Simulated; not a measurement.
# Rh8Zr8Cd4, revPBE: a self-consistent calculation at fixed positions

Program: an electronic-structure code (development build), plane waves with its own PAW datasets. The cell is disordered. It was generated, and needn't be a real material.

## Input

Lengths are in Å, energies in eV and positions fractional. Keys for the starting density, mixing and convergence are left out.

```yaml
crystal:
  lattice:
    - [7.130862, -0.241266, -0.698401]
    - [0.210862, 8.43374, -1.166091]
    - [0.028385, -0.599783, 6.336219]
  atoms:
    - { symbol: Rh, position: [0.116177, 0.379782, 0.717743] }
    - { symbol: Rh, position: [0.479591, 0.269612, 0.559696] }
    - { symbol: Rh, position: [0.50114, 0.477389, 0.335987] }
    - { symbol: Rh, position: [0.285304, 0.847567, 0.896219] }
    - { symbol: Rh, position: [0.807232, 0.264308, 0.318377] }
    - { symbol: Rh, position: [0.195714, 0.327235, 0.328554] }
    - { symbol: Rh, position: [0.998908, 0.224575, 0.976098] }
    - { symbol: Rh, position: [0.794051, 0.486574, 0.654994] }
    - { symbol: Zr, position: [0.965146, 0.03868, 0.513133] }
    - { symbol: Zr, position: [0.133713, 0.637216, 0.535297] }
    - { symbol: Zr, position: [0.482331, 0.105726, 0.143517] }
    - { symbol: Zr, position: [0.852826, 0.952441, 0.055545] }
    - { symbol: Zr, position: [0.655849, 0.355168, 0.961151] }
    - { symbol: Zr, position: [0.034121, 0.653314, 0.088547] }
    - { symbol: Zr, position: [0.415829, 0.794286, 0.317647] }
    - { symbol: Zr, position: [0.617004, 0.006428, 0.689916] }
    - { symbol: Cd, position: [0.784451, 0.746665, 0.439329] }
    - { symbol: Cd, position: [0.539376, 0.694027, 0.684377] }
    - { symbol: Cd, position: [0.372463, 0.565362, 0.939655] }
    - { symbol: Cd, position: [0.279659, 0.128401, 0.773031] }
kpoints:
  mp_grid: { grid: [3, 2, 3], shift: [0.5, 0.0, 0.0] }
magnetization:
  spin_polarized: false
scf:
  occupations: { method: fermi_dirac }
  lower_state_search: "off"
hamiltonian:
  pseudopotentials: { kind: paw }
  xc: revpbe
basis:
  ecutwfc: 420
```

## Result

- Free energy: -117811.0357 eV per cell, -5890.5518 eV per atom (its zero depends on the PAW datasets)
- Energy extrapolated to zero smearing: -117810.7086 eV per cell
- Valence electrons: 312
- k-points at the start of the run: 10
- Spin: not polarised

Electrons near each atom are the smooth valence density's integral over a sphere (radii in Å: Rh 1.40, Zr 1.40, Cd 1.40). The spheres may overlap, only waves up to 11 Å⁻¹ are summed, and the values aren't ionic charges.

| Atom | Electrons |
|---|---|
| Rh 1 | 16.55 |
| Rh 2 | 16.51 |
| Rh 3 | 16.47 |
| Rh 4 | 16.41 |
| Rh 5 | 16.41 |
| Rh 6 | 16.39 |
| Rh 7 | 16.44 |
| Rh 8 | 16.40 |
| Zr 9 | 10.10 |
| Zr 10 | 10.16 |
| Zr 11 | 10.21 |
| Zr 12 | 10.13 |
| Zr 13 | 10.22 |
| Zr 14 | 10.04 |
| Zr 15 | 10.21 |
| Zr 16 | 10.40 |
| Cd 17 | 19.21 |
| Cd 18 | 19.39 |
| Cd 19 | 19.27 |
| Cd 20 | 19.34 |

Long-wave Fourier components of the smooth valence density, as its integral over the cell times exp(-iG·r), in electrons:

| h k l | d, Å | Re | Im |
|---|---|---|---|
| 0 1 0 | 8.288 | -30.2 | -20.2 |
| 1 0 0 | 7.139 | -21.8 | -11.5 |
| 0 0 1 | 6.169 | -18.3 | 27.7 |
| 0 1 -1 | 5.605 | 21.7 | -4.44 |
| 1 -1 0 | 5.454 | 15.2 | 20.8 |
| 1 1 0 | 5.366 | 1.43 | -16.1 |
| 1 0 -1 | 4.893 | -12.9 | -19.5 |
| 1 1 -1 | 4.570 | -0.71 | 11.1 |
| 0 1 1 | 4.480 | 11.6 | -1.99 |
| 1 0 1 | 4.471 | 28.8 | -38.1 |
| 1 -1 1 | 4.263 | -21.7 | 10.0 |
| 0 2 0 | 4.144 | -30.9 | -5.93 |
| 1 -1 -1 | 3.929 | -27.2 | 13.2 |
| 0 2 -1 | 3.877 | 0.31 | -25.4 |

This state isn't known to be the ground state.
